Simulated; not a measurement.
# BN, a composed functional: a self-consistent calculation at fixed positions

Program: an electronic-structure code (development build), plane waves with its own PAW datasets. The system is an isolated atom, molecule or cluster in a periodic box.

## Input

Lengths are in Å, energies in eV and positions fractional. Keys for the starting density, mixing and convergence are left out.

```yaml
crystal:
  lattice:
    - [8.631264, 0.0, 0.0]
    - [0.0, 9.841105, 0.0]
    - [0.0, 0.0, 11.227927]
  atoms:
    - { symbol: B, position: [0.504031763, 0.439576786, 0.40424396], spin: 1.0 }
    - { symbol: "N", position: [0.495968237, 0.560423214, 0.59575604], spin: 1.0 }
kpoints:
  mp_grid: { grid: [1, 1, 1], shift: [0, 0, 0] }
magnetization:
  spin_polarized: true
scf:
  occupations: { method: fermi_dirac }
hamiltonian:
  pseudopotentials: { kind: paw }
  xc: { preset: r2scan0, exx: 0.268 }
basis:
  ecutwfc: 500
```

## Result

- Free energy: -530.9429 eV per cell, -265.4715 eV per atom (its zero depends on the PAW datasets)
- Energy extrapolated to zero smearing: -530.9429 eV per cell
- Valence electrons: 8
- k-points at the start of the run: 1
- Spin: collinear
- Total spin moment of the cell: about 2.0 μB

Electrons near each atom are the smooth valence density's integral over a sphere (radii in Å: B 1.15, N 1.02). The spheres may overlap, only waves up to 11 Å⁻¹ are summed, and the values aren't ionic charges. The spin moments are the program's own, from other spheres that don't overlap.

| Atom | Electrons | Spin moment, μB |
|---|---|---|
| B 1 | 1.84 | -0.40 |
| N 2 | 4.13 | 2.25 |

Long-wave Fourier components of the smooth valence density, as its integral over the cell times exp(-iG·r), in electrons:

| h k l | d, Å | Re | Im |
|---|---|---|---|
| 0 0 1 | 11.228 | -6.22 | 1.31 |
| 0 1 0 | 9.841 | -6.97 | 0.84 |
| 1 0 0 | 8.631 | -7.42 | -0.06 |
| 0 1 1 | 7.401 | 3.86 | -1.97 |
| 0 1 -1 | 7.401 | 7.04 | 0.49 |
| 1 0 1 | 6.843 | 5.89 | -1.24 |
| 1 0 -1 | 6.843 | 5.67 | 1.34 |
| 1 1 0 | 6.489 | 6.55 | -0.78 |
| 1 -1 0 | 6.489 | 6.41 | 0.89 |
| 1 1 1 | 5.618 | -3.74 | 1.89 |
| 1 1 -1 | 5.618 | -6.50 | -0.54 |
| 1 -1 1 | 5.618 | -6.58 | 0.43 |
| 1 -1 -1 | 5.618 | -3.45 | -1.97 |
| 0 0 2 | 5.614 | 2.25 | -2.22 |

This state isn't known to be the ground state.
